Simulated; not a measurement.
# DyAg2Si, PBE: a self-consistent calculation at fixed positions

Program: an electronic-structure code (development build), plane waves with its own PAW datasets. The cell is a known structure type with other elements put in, then strained and with its atoms displaced. It was generated, and needn't be a real material.

## Input

Lengths are in Å, energies in eV and positions fractional. Keys for the starting density, mixing and convergence are left out.

```yaml
crystal:
  lattice:
    - [-0.020719, 3.28583, 3.368979]
    - [3.402214, -0.046209, 3.394468]
    - [3.43982, 3.348926, -0.083814]
  atoms:
    - { symbol: Dy, position: [0.022243, 0.962771, 0.005276] }
    - { symbol: Ag, position: [0.26464, 0.242424, 0.239626] }
    - { symbol: Ag, position: [0.767977, 0.750695, 0.720958] }
    - { symbol: Si, position: [0.511359, 0.499495, 0.49762] }
kpoints:
  mp_grid: { grid: [5, 5, 5], shift: [0.0, 0.5, 0.5] }
magnetization:
  spin_polarized: false
scf:
  occupations: { method: fermi_dirac }
  lower_state_search: "off"
hamiltonian:
  pseudopotentials: { kind: paw }
  xc: pbe
basis:
  ecutwfc: 420
```

## Result

- Free energy: -26419.3575 eV per cell, -6604.8394 eV per atom (its zero depends on the PAW datasets)
- Energy extrapolated to zero smearing: -26418.9586 eV per cell
- Valence electrons: 62
- k-points at the start of the run: 63
- Spin: not polarised

Electrons near each atom are the smooth valence density's integral over a sphere (radii in Å: Dy 1.40, Ag 1.40, Si 1.40). The spheres may overlap, only waves up to 11 Å⁻¹ are summed, and the values aren't ionic charges.

| Atom | Electrons |
|---|---|
| Dy 1 | 17.99 |
| Ag 2 | 18.12 |
| Ag 3 | 18.13 |
| Si 4 | 3.02 |

Long-wave Fourier components of the smooth valence density, as its integral over the cell times exp(-iG·r), in electrons:

| h k l | d, Å | Re | Im |
|---|---|---|---|
| 0 0 1 | 3.994 | 11.3 | -0.75 |
| 0 1 0 | 3.937 | 13.4 | 3.48 |
| 1 0 0 | 3.895 | 13.1 | -1.97 |
| 1 1 1 | 3.865 | 13.5 | 1.03 |
| 0 1 1 | 3.431 | -12.2 | -1.21 |
| 1 1 0 | 3.422 | -12.2 | 3.44 |
| 1 0 1 | 3.339 | -12.3 | -3.01 |
| 1 0 -1 | 2.444 | 31.6 | -5.91 |
| 0 1 -1 | 2.429 | 31.5 | 0.66 |
| 1 2 1 | 2.403 | 31.2 | 4.39 |
| 1 1 2 | 2.398 | 31.3 | 3.72 |
| 1 -1 0 | 2.388 | 30.6 | -6.41 |
| 2 1 1 | 2.352 | 30.9 | -2.05 |
| 1 1 -1 | 2.089 | 10.7 | 0.83 |

This state isn't known to be the ground state.
